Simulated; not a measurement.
# PuCl3, HSE06: a self-consistent calculation at fixed positions

Program: an electronic-structure code (development build), plane waves with its own PAW datasets. The cell is a known structure type with other elements put in, at an estimated volume. It was generated, and needn't be a real material.

## Input

Lengths are in Å, energies in eV and positions fractional. Keys for the starting density, mixing and convergence are left out.

```yaml
crystal:
  lattice:
    - [5.042852, 0.0, 0.0]
    - [0.0, 5.042852, 0.0]
    - [0.0, 0.0, 5.042852]
  atoms:
    - { symbol: Pu, position: [0.0, 0.0, 0.0] }
    - { symbol: Cl, position: [0.5, 0.0, 0.0] }
    - { symbol: Cl, position: [0.0, 0.5, 0.0] }
    - { symbol: Cl, position: [0.0, 0.0, 0.5] }
kpoints:
  mp_grid: { grid: [2, 2, 2], shift: [0, 0, 0] }
magnetization:
  spin_polarized: false
scf:
  occupations: { method: fermi_dirac }
hamiltonian:
  pseudopotentials: { kind: paw }
  xc: hse06
basis:
  ecutwfc: 420
```

## Result

The hybrid ran on the mesh above. Its free energy and density were then corrected to a 4×4×4 mesh, by adding the change that a PBE run showed between the two meshes.

- Free energy: -18314.0353 eV per cell, -4578.5088 eV per atom (its zero depends on the PAW datasets)
- Valence electrons: 37
- Spin: not polarised

Electrons near each atom are the smooth valence density's integral over a sphere (radii in Å: Pu 1.40, Cl 1.28). The spheres may overlap, only waves up to 11 Å⁻¹ are summed, and the values aren't ionic charges.

| Atom | Electrons |
|---|---|
| Pu 1 | 13.46 |
| Cl 2 | 6.41 |
| Cl 3 | 6.40 |
| Cl 4 | 6.40 |

Long-wave Fourier components of the smooth valence density, as the integral over the cell of the density times exp(-iG·r), in electrons:

| h k l | d, Å | Re | Im |
|---|---|---|---|
| 0 0 1 | 5.043 | 17.2 | 0.00 |
| 0 1 0 | 5.043 | 17.2 | 0.00 |
| 1 0 0 | 5.043 | 17.1 | 0.00 |
| 0 1 1 | 3.566 | 4.70 | 0.00 |
| 0 1 -1 | 3.566 | 4.70 | 0.00 |
| 1 0 1 | 3.566 | 4.67 | 0.00 |
| 1 0 -1 | 3.566 | 4.67 | 0.00 |
| 1 1 0 | 3.566 | 4.67 | 0.00 |
| 1 -1 0 | 3.566 | 4.67 | 0.00 |
| 1 1 1 | 2.912 | -2.95 | 0.00 |
| 1 1 -1 | 2.912 | -2.95 | 0.00 |
| 1 -1 1 | 2.912 | -2.95 | 0.00 |
| 1 -1 -1 | 2.912 | -2.95 | 0.00 |
| 0 0 2 | 2.521 | 13.8 | 0.00 |

This state isn't known to be the ground state.
